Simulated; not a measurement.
# Pb6Tb2, PBE: a self-consistent calculation at fixed positions

Program: an electronic-structure code (development build), plane waves with its own PAW datasets. The cell matches entry 1538899 of the Crystallography Open Database, at 1.003 times its volume per atom.

## Input

Lengths are in Å, energies in eV and positions fractional. Keys for the starting density, mixing and convergence are left out.

```yaml
crystal:
  lattice:
    - [4.81510629, 4.81510629, 0.0]
    - [4.81510629, -4.81510629, 0.0]
    - [0.0, 0.0, 4.81510629]
  atoms:
    - { symbol: Pb, position: [0.25, 0.75, 0.5] }
    - { symbol: Pb, position: [0.75, 0.25, 0.5] }
    - { symbol: Pb, position: [0.25, 0.25, 0.5] }
    - { symbol: Pb, position: [0.75, 0.75, 0.5] }
    - { symbol: Pb, position: [0.0, 0.5, 0.0] }
    - { symbol: Pb, position: [0.5, 0.0, 0.0] }
    - { symbol: Tb, position: [0.0, 0.0, 0.0], spin: 6.0 }
    - { symbol: Tb, position: [0.5, 0.5, 0.0], spin: 6.0 }
kpoints:
  mp_grid: { grid: [3, 3, 4], shift: [0.0, 0.0, 0.0] }
magnetization:
  spin_polarized: true
scf:
  occupations: { method: tetrahedron }
hamiltonian:
  pseudopotentials: { kind: paw }
  xc: pbe
basis:
  ecutwfc: 420
```

## Result

- Free energy: -91328.5934 eV per cell, -11416.0742 eV per atom (its zero depends on the PAW datasets)
- Valence electrons: 122
- k-points at the start of the run: 19 (the crystal's symmetry wasn't imposed)
- Spin: collinear
- Total spin moment of the cell: about 11.3 μB

Electrons near each atom are the smooth valence density's integral over a sphere (radii in Å: Pb 1.40, Tb 1.40). The spheres may overlap, only waves up to 11 Å⁻¹ are summed, and the values aren't ionic charges. The spin moments are the program's own, from other spheres that don't overlap.

| Atom | Electrons | Spin moment, μB |
|---|---|---|
| Pb 1 | 12.07 | -0.02 |
| Pb 2 | 12.07 | -0.02 |
| Pb 3 | 12.07 | -0.01 |
| Pb 4 | 12.07 | -0.01 |
| Pb 5 | 12.07 | -0.03 |
| Pb 6 | 12.07 | -0.03 |
| Tb 7 | 16.74 | 5.72 |
| Tb 8 | 16.74 | 5.73 |

Long-wave Fourier components of the smooth valence density, as its integral over the cell times exp(-iG·r), in electrons:

| h k l | d, Å | Re | Im |
|---|---|---|---|
| 1 1 0 | 4.815 | 8.89 | 0.00 |
| 0 0 1 | 4.815 | 8.90 | 0.00 |
| 1 -1 0 | 4.815 | 8.88 | 0.00 |
| 1 1 1 | 3.405 | 8.19 | 0.00 |
| 1 1 -1 | 3.405 | 8.19 | 0.00 |
| 2 0 0 | 3.405 | 8.18 | 0.00 |
| 0 2 0 | 3.405 | 8.18 | 0.00 |
| 1 -1 1 | 3.405 | 8.19 | 0.00 |
| 1 -1 -1 | 3.405 | 8.19 | 0.00 |
| 0 2 1 | 2.780 | 62.8 | 0.00 |
| 0 2 -1 | 2.780 | 62.8 | 0.00 |
| 2 0 1 | 2.780 | 62.8 | 0.00 |
| 2 0 -1 | 2.780 | 62.8 | 0.00 |
| 2 2 0 | 2.408 | 53.2 | 0.00 |

This state isn't known to be the ground state. An open f shell has many self-consistent states, and a run often ends in a higher one.
